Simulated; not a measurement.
# Cl, r2SCAN: a self-consistent calculation at fixed positions

Program: an electronic-structure code (development build), plane waves with its own PAW datasets. The system is an isolated atom, molecule or cluster in a periodic box.

## Input

Lengths are in Å, energies in eV and positions fractional. Keys for the starting density, mixing and convergence are left out.

```yaml
crystal:
  lattice:
    - [7.748343, 0.0, 0.0]
    - [0.0, 7.939306, 0.0]
    - [0.0, 0.0, 7.609088]
  atoms:
    - { symbol: Cl, position: [0.5, 0.5, 0.5], spin: 1.0 }
kpoints:
  mp_grid: { grid: [1, 1, 1], shift: [0.0, 0.0, 0.0] }
magnetization:
  spin_polarized: true
scf:
  occupations: { method: fermi_dirac }
hamiltonian:
  pseudopotentials: { kind: paw }
  xc: r2scan
basis:
  ecutwfc: 500
```

## Result

- Free energy: -1082.2184 eV per cell, -1082.2184 eV per atom (its zero depends on the PAW datasets)
- Energy extrapolated to zero smearing: -1082.2165 eV per cell
- Valence electrons: 7
- k-points at the start of the run: 1 (the crystal's symmetry wasn't imposed)
- Spin: collinear
- Total spin moment of the cell: about 1.0 μB

Electrons near each atom are the smooth valence density's integral over a sphere (radii in Å: Cl 1.28). The spheres may overlap, only waves up to 11 Å⁻¹ are summed, and the values aren't ionic charges. The spin moments are the program's own, from other spheres that don't overlap.

| Atom | Electrons | Spin moment, μB |
|---|---|---|
| Cl 1 | 5.83 | 1.00 |

Long-wave Fourier components of the smooth valence density, as its integral over the cell times exp(-iG·r), in electrons:

| h k l | d, Å | Re | Im |
|---|---|---|---|
| 0 1 0 | 7.939 | -6.28 | 0.00 |
| 1 0 0 | 7.748 | -6.25 | 0.00 |
| 0 0 1 | 7.609 | -6.25 | 0.00 |
| 1 1 0 | 5.545 | 5.67 | 0.00 |
| 1 -1 0 | 5.545 | 5.56 | 0.00 |
| 0 1 1 | 5.494 | 5.54 | 0.00 |
| 0 1 -1 | 5.494 | 5.70 | 0.00 |
| 1 0 1 | 5.429 | 5.51 | 0.00 |
| 1 0 -1 | 5.429 | 5.67 | 0.00 |
| 1 1 1 | 4.481 | -4.94 | 0.00 |
| 1 1 -1 | 4.481 | -5.23 | 0.00 |
| 1 -1 1 | 4.481 | -4.98 | 0.00 |
| 1 -1 -1 | 4.481 | -4.98 | 0.00 |
| 0 2 0 | 3.970 | 4.58 | 0.00 |

This state isn't known to be the ground state.
